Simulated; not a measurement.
# VF3K, ωPBEh: a self-consistent calculation at fixed positions

Program: an electronic-structure code (development build), plane waves with its own PAW datasets. The cell is strained, with displaced atoms. It was generated, and needn't be a real material.

## Input

Lengths are in Å, energies in eV and positions fractional. Keys for the starting density, mixing and convergence are left out.

```yaml
crystal:
  lattice:
    - [4.178135, -0.003828, 0.005594]
    - [-0.003828, 4.202241, -0.002638]
    - [0.005594, -0.002638, 4.174967]
  atoms:
    - { symbol: V, position: [0.470117, 0.525792, 0.508182], spin: 2.0 }
    - { symbol: F, position: [0.51211, 0.486472, 0.997645] }
    - { symbol: F, position: [0.986509, 0.51173, 0.538889] }
    - { symbol: F, position: [0.502408, 0.984381, 0.489112] }
    - { symbol: K, position: [0.000287, 0.985956, 0.00164] }
kpoints:
  mp_grid: { grid: [3, 3, 3], shift: [0, 0, 0] }
magnetization:
  spin_polarized: true
scf:
  occupations: { method: cold, width: 0.0803 }
hamiltonian:
  pseudopotentials: { kind: paw }
  xc: wpbeh
basis:
  ecutwfc: 420
```

## Result

The hybrid ran on the mesh above. Its free energy and density were then corrected to a 4×4×4 mesh, by adding the change that a PBE run showed between the two meshes.

- Free energy: -6883.5593 eV per cell, -1376.7119 eV per atom (its zero depends on the PAW datasets)
- Valence electrons: 43
- k-points at the start of the run: 14
- Spin: collinear
- Total spin moment of the cell: about 3.0 μB

Electrons near each atom are the smooth valence density's integral over a sphere (radii in Å: V 1.40, F 0.96, K 1.40). The spheres may overlap, only waves up to 11 Å⁻¹ are summed, and the values aren't ionic charges. The spin moments are the program's own, from other spheres that don't overlap.

| Atom | Electrons | Spin moment, μB |
|---|---|---|
| V 1 | 12.30 | 2.14 |
| F 2 | 6.76 | 0.03 |
| F 3 | 6.77 | 0.03 |
| F 4 | 6.78 | 0.03 |
| K 5 | 7.81 | 0.00 |

Long-wave Fourier components of the smooth valence density, as its integral over the cell times exp(-iG·r), in electrons:

| h k l | d, Å | Re | Im |
|---|---|---|---|
| 0 1 0 | 4.202 | -9.80 | 2.74 |
| 1 0 0 | 4.178 | -9.72 | -0.77 |
| 0 0 1 | 4.175 | -9.68 | 1.64 |
| 1 -1 0 | 2.966 | 7.29 | 1.29 |
| 0 1 -1 | 2.964 | 7.66 | -0.05 |
| 1 1 0 | 2.960 | 7.79 | 0.18 |
| 0 1 1 | 2.960 | 7.40 | -4.59 |
| 1 0 1 | 2.957 | 7.77 | 2.59 |
| 1 0 -1 | 2.949 | 7.82 | 0.27 |
| 1 -1 1 | 2.421 | 11.5 | -3.86 |
| 1 1 1 | 2.416 | 11.1 | 0.22 |
| 1 -1 -1 | 2.414 | 11.3 | -2.96 |
| 1 1 -1 | 2.414 | 11.1 | 1.09 |
| 0 2 0 | 2.101 | 21.5 | -0.47 |

This state isn't known to be the ground state. A hybrid can settle in a wrong state on a partly filled d or f shell, so these values are doubtful.
